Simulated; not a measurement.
# ZnSc, a composed functional: a self-consistent calculation at fixed positions

Program: an electronic-structure code (development build), plane waves with its own PAW datasets. The cell matches entry 1527719 of the Crystallography Open Database, at 1.038 times its volume per atom.

## Input

Lengths are in Å, energies in eV and positions fractional. Keys for the starting density, mixing and convergence are left out.

```yaml
crystal:
  lattice:
    - [3.391342, 0.0, 0.0]
    - [0.0, 3.391342, 0.0]
    - [0.0, 0.0, 3.391342]
  atoms:
    - { symbol: Zn, position: [0.5, 0.5, 0.5] }
    - { symbol: Sc, position: [0.0, 0.0, 0.0] }
kpoints:
  mp_grid: { grid: [5, 5, 5], shift: [0.5, 0.5, 0.5] }
magnetization:
  spin_polarized: false
scf:
  occupations: { method: fermi_dirac }
  lower_state_search: "off"
hamiltonian:
  pseudopotentials: { kind: paw }
  xc: { exchange: { b88: 0.4, rpbe: 0.6 }, correlation: pbe }
basis:
  ecutwfc: 420
```

## Result

- Free energy: -5467.1813 eV per cell, -2733.5907 eV per atom (its zero depends on the PAW datasets)
- Energy extrapolated to zero smearing: -5467.1538 eV per cell
- Valence electrons: 23
- k-points at the start of the run: 10
- Spin: not polarised

Electrons near each atom are the smooth valence density's integral over a sphere (radii in Å: Zn 1.40, Sc 1.40). The spheres may overlap, only waves up to 11 Å⁻¹ are summed, and the values aren't ionic charges.

| Atom | Electrons |
|---|---|
| Zn 1 | 11.33 |
| Sc 2 | 9.38 |

Long-wave Fourier components of the smooth valence density, as its integral over the cell times exp(-iG·r), in electrons:

| h k l | d, Å | Re | Im |
|---|---|---|---|
| 0 0 1 | 3.391 | -2.11 | 0.00 |
| 0 1 0 | 3.391 | -2.11 | 0.00 |
| 1 0 0 | 3.391 | -2.11 | 0.00 |
| 0 1 1 | 2.398 | 12.3 | 0.00 |
| 0 1 -1 | 2.398 | 12.3 | 0.00 |
| 1 0 1 | 2.398 | 12.3 | 0.00 |
| 1 0 -1 | 2.398 | 12.3 | 0.00 |
| 1 1 0 | 2.398 | 12.3 | 0.00 |
| 1 -1 0 | 2.398 | 12.3 | 0.00 |
| 1 1 1 | 1.958 | -2.16 | 0.00 |
| 1 1 -1 | 1.958 | -2.16 | 0.00 |
| 1 -1 1 | 1.958 | -2.16 | 0.00 |
| 1 -1 -1 | 1.958 | -2.16 | 0.00 |
| 0 0 2 | 1.696 | 8.62 | 0.00 |

This state isn't known to be the ground state.
